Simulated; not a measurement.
# Pd2Ag2Te4, r2SCAN: a self-consistent calculation at fixed positions

Program: an electronic-structure code (development build), plane waves with its own PAW datasets. The cell is a known structure type with other elements put in, at an estimated volume. It was generated, and needn't be a real material.

## Input

Lengths are in Å, energies in eV and positions fractional. Keys for the starting density, mixing and convergence are left out.

```yaml
crystal:
  lattice:
    - [5.013559, 0.0, 0.0]
    - [0.0, 4.323755, 0.0]
    - [0.005078, 0.0, 7.276706]
  atoms:
    - { symbol: Pd, position: [0.0, 0.0, 0.0] }
    - { symbol: Pd, position: [0.0, 0.0, 0.5] }
    - { symbol: Ag, position: [0.5, 0.5, 0.0] }
    - { symbol: Ag, position: [0.5, 0.5, 0.5] }
    - { symbol: Te, position: [0.6277, 0.0, 0.2509] }
    - { symbol: Te, position: [0.3723, 0.0, 0.7491] }
    - { symbol: Te, position: [0.1089, 0.5, 0.2582] }
    - { symbol: Te, position: [0.8911, 0.5, 0.7418] }
kpoints:
  mp_grid: { grid: [4, 4, 3], shift: [0.5, 0.5, 0.0] }
magnetization:
  spin_polarized: false
scf:
  occupations: { method: fermi_dirac }
  lower_state_search: "off"
hamiltonian:
  pseudopotentials: { kind: paw }
  xc: r2scan
basis:
  ecutwfc: 500
```

## Result

- Free energy: -57157.0495 eV per cell, -7144.6312 eV per atom (its zero depends on the PAW datasets)
- Energy extrapolated to zero smearing: -57156.9868 eV per cell
- Valence electrons: 138
- k-points at the start of the run: 12
- Spin: not polarised

Electrons near each atom are the smooth valence density's integral over a sphere (radii in Å: Pd 1.40, Ag 1.40, Te 1.40). The spheres may overlap, only waves up to 11 Å⁻¹ are summed, and the values aren't ionic charges.

| Atom | Electrons |
|---|---|
| Pd 1 | 17.40 |
| Pd 2 | 17.46 |
| Ag 3 | 18.19 |
| Ag 4 | 18.26 |
| Te 5 | 14.24 |
| Te 6 | 14.24 |
| Te 7 | 14.21 |
| Te 8 | 14.21 |

Long-wave Fourier components of the smooth valence density, as its integral over the cell times exp(-iG·r), in electrons:

| h k l | d, Å | Re | Im |
|---|---|---|---|
| 0 0 1 | 7.277 | -1.63 | 0.00 |
| 1 0 0 | 5.014 | 0.17 | 0.00 |
| 0 1 0 | 4.324 | -1.86 | 0.00 |
| 1 0 1 | 4.130 | 1.21 | 0.00 |
| 1 0 -1 | 4.127 | -2.87 | 0.00 |
| 0 1 1 | 3.717 | 1.01 | 0.00 |
| 0 1 -1 | 3.717 | 1.01 | 0.00 |
| 0 0 2 | 3.638 | 11.8 | 0.00 |
| 1 1 0 | 3.274 | 22.1 | 0.00 |
| 1 -1 0 | 3.274 | 22.1 | 0.00 |
| 1 1 1 | 2.986 | 26.0 | 0.00 |
| 1 -1 1 | 2.986 | 26.0 | 0.00 |
| 1 1 -1 | 2.985 | -24.4 | 0.00 |
| 1 -1 -1 | 2.985 | -24.4 | 0.00 |

This state isn't known to be the ground state.
